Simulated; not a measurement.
# Y4F4S4, PBE: a self-consistent calculation at fixed positions

Program: an electronic-structure code (development build), plane waves with its own PAW datasets. The cell matches entry 2107145 of the Crystallography Open Database, at 1.036 times its volume per atom.

## Input

Lengths are in Å, energies in eV and positions fractional. Keys for the starting density, mixing and convergence are left out.

```yaml
crystal:
  lattice:
    - [4.109501, 0.0, 0.0]
    - [-2.054751, 3.558937, 0.0]
    - [0.0, 0.0, 16.888209]
  atoms:
    - { symbol: "Y", position: [0.0, 0.0, 0.0] }
    - { symbol: "Y", position: [0.0, 0.0, 0.5] }
    - { symbol: F, position: [0.0, 0.0, 0.25] }
    - { symbol: F, position: [0.0, 0.0, 0.75] }
    - { symbol: "Y", position: [0.3333, 0.6667, 0.25] }
    - { symbol: "Y", position: [0.6666, 0.3333, 0.75] }
    - { symbol: F, position: [0.3333, 0.6667, 0.75] }
    - { symbol: F, position: [0.6666, 0.3333, 0.25] }
    - { symbol: S, position: [0.3333, 0.6667, 0.0852] }
    - { symbol: S, position: [0.6666, 0.3333, 0.5852] }
    - { symbol: S, position: [0.3333, 0.6667, 0.4148] }
    - { symbol: S, position: [0.6667, 0.3334, 0.9148] }
kpoints:
  mp_grid: { grid: [5, 5, 1], shift: [0.0, 0.0, 0.0] }
magnetization:
  spin_polarized: false
scf:
  occupations: { method: fermi_dirac }
  lower_state_search: "off"
hamiltonian:
  pseudopotentials: { kind: paw }
  xc: pbe
basis:
  ecutwfc: 420
```

## Result

- Free energy: -22261.0341 eV per cell, -1855.0862 eV per atom (its zero depends on the PAW datasets)
- Energy extrapolated to zero smearing: -22261.0341 eV per cell
- Valence electrons: 96
- k-points at the start of the run: 13
- Spin: not polarised

Electrons near each atom are the smooth valence density's integral over a sphere (radii in Å: Y 1.40, F 0.96, S 1.32). The spheres may overlap, only waves up to 11 Å⁻¹ are summed, and the values aren't ionic charges.

| Atom | Electrons |
|---|---|
| Y 1 | 8.77 |
| Y 2 | 8.77 |
| F 3 | 6.73 |
| F 4 | 6.73 |
| Y 5 | 8.70 |
| Y 6 | 8.70 |
| F 7 | 6.73 |
| F 8 | 6.73 |
| S 9 | 5.41 |
| S 10 | 5.41 |
| S 11 | 5.41 |
| S 12 | 5.41 |

Long-wave Fourier components of the smooth valence density, as its integral over the cell times exp(-iG·r), in electrons:

| h k l | d, Å | Re | Im |
|---|---|---|---|
| 0 0 2 | 8.444 | -16.7 | 0.00 |
| 0 0 4 | 4.222 | 44.3 | 0.00 |
| 0 1 0 | 3.559 | 5.17 | 0.00 |
| 1 -1 0 | 3.559 | 5.16 | -0.01 |
| 1 0 0 | 3.559 | 5.16 | 0.00 |
| 0 1 1 | 3.482 | 6.14 | 0.00 |
| 0 1 -1 | 3.482 | -6.15 | 0.00 |
| 1 -1 1 | 3.482 | 6.14 | 0.00 |
| 1 -1 -1 | 3.482 | -6.14 | 0.00 |
| 1 0 1 | 3.482 | -6.14 | 0.00 |
| 1 0 -1 | 3.482 | 6.15 | 0.00 |
| 0 1 2 | 3.280 | 8.37 | 0.00 |
| 0 1 -2 | 3.280 | 8.38 | 0.00 |
| 1 -1 2 | 3.280 | 8.38 | 0.00 |

This state isn't known to be the ground state.
